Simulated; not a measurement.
# P2Li6, PBE: a self-consistent calculation at fixed positions

Program: an electronic-structure code (development build), plane waves with its own PAW datasets. The cell is a known structure type with other elements put in, then strained and with its atoms displaced. It was generated, and needn't be a real material.

## Input

Lengths are in Å, energies in eV and positions fractional. Keys for the starting density, mixing and convergence are left out.

```yaml
crystal:
  lattice:
    - [4.312646, -0.028622, 0.025532]
    - [-2.18111, 3.739607, -0.017216]
    - [0.045128, -0.009082, 7.507293]
  atoms:
    - { symbol: P, position: [0.339061, 0.664603, 0.247358] }
    - { symbol: P, position: [0.661478, 0.341288, 0.754507] }
    - { symbol: Li, position: [0.011444, 0.014934, 0.255894] }
    - { symbol: Li, position: [0.999706, 0.999608, 0.742303] }
    - { symbol: Li, position: [0.330449, 0.658241, 0.586665] }
    - { symbol: Li, position: [0.66199, 0.330174, 0.08516] }
    - { symbol: Li, position: [0.336379, 0.671116, 0.915736] }
    - { symbol: Li, position: [0.670643, 0.339436, 0.412483] }
kpoints:
  mp_grid: { grid: [5, 5, 3], shift: [0.0, 0.5, 0.5] }
magnetization:
  spin_polarized: false
scf:
  occupations: { method: gaussian, width: 0.261 }
  lower_state_search: "off"
hamiltonian:
  pseudopotentials: { kind: paw }
  xc: pbe
basis:
  ecutwfc: 420
```

## Result

- Free energy: -2745.1700 eV per cell, -343.1462 eV per atom (its zero depends on the PAW datasets)
- Energy extrapolated to zero smearing: -2745.1699 eV per cell
- Valence electrons: 28
- k-points at the start of the run: 38
- Spin: not polarised

Electrons near each atom are the smooth valence density's integral over a sphere (radii in Å: P 1.39, Li 1.40). The spheres may overlap, only waves up to 11 Å⁻¹ are summed, and the values aren't ionic charges.

| Atom | Electrons |
|---|---|
| P 1 | 4.49 |
| P 2 | 4.49 |
| Li 3 | 2.88 |
| Li 4 | 2.88 |
| Li 5 | 2.74 |
| Li 6 | 2.77 |
| Li 7 | 2.77 |
| Li 8 | 2.74 |

Long-wave Fourier components of the smooth valence density, as its integral over the cell times exp(-iG·r), in electrons:

| h k l | d, Å | Re | Im |
|---|---|---|---|
| 0 0 1 | 7.507 | 0.02 | -0.03 |
| 1 -1 0 | 3.754 | -2.41 | 0.00 |
| 0 0 2 | 3.753 | -5.86 | 0.02 |
| 0 1 0 | 3.725 | -3.04 | -0.14 |
| 1 0 0 | 3.711 | -2.96 | -0.15 |
| 1 -1 1 | 3.373 | 0.43 | 0.03 |
| 1 -1 -1 | 3.342 | -0.95 | -0.14 |
| 0 1 -1 | 3.340 | -0.26 | 0.06 |
| 1 0 1 | 3.339 | -0.91 | 0.03 |
| 0 1 1 | 3.334 | 0.19 | -0.05 |
| 1 0 -1 | 3.315 | 0.14 | -0.01 |
| 1 -1 2 | 2.670 | -3.81 | -0.10 |
| 1 0 2 | 2.651 | -4.00 | 0.06 |
| 0 1 -2 | 2.647 | -3.87 | 0.19 |

This state isn't known to be the ground state.
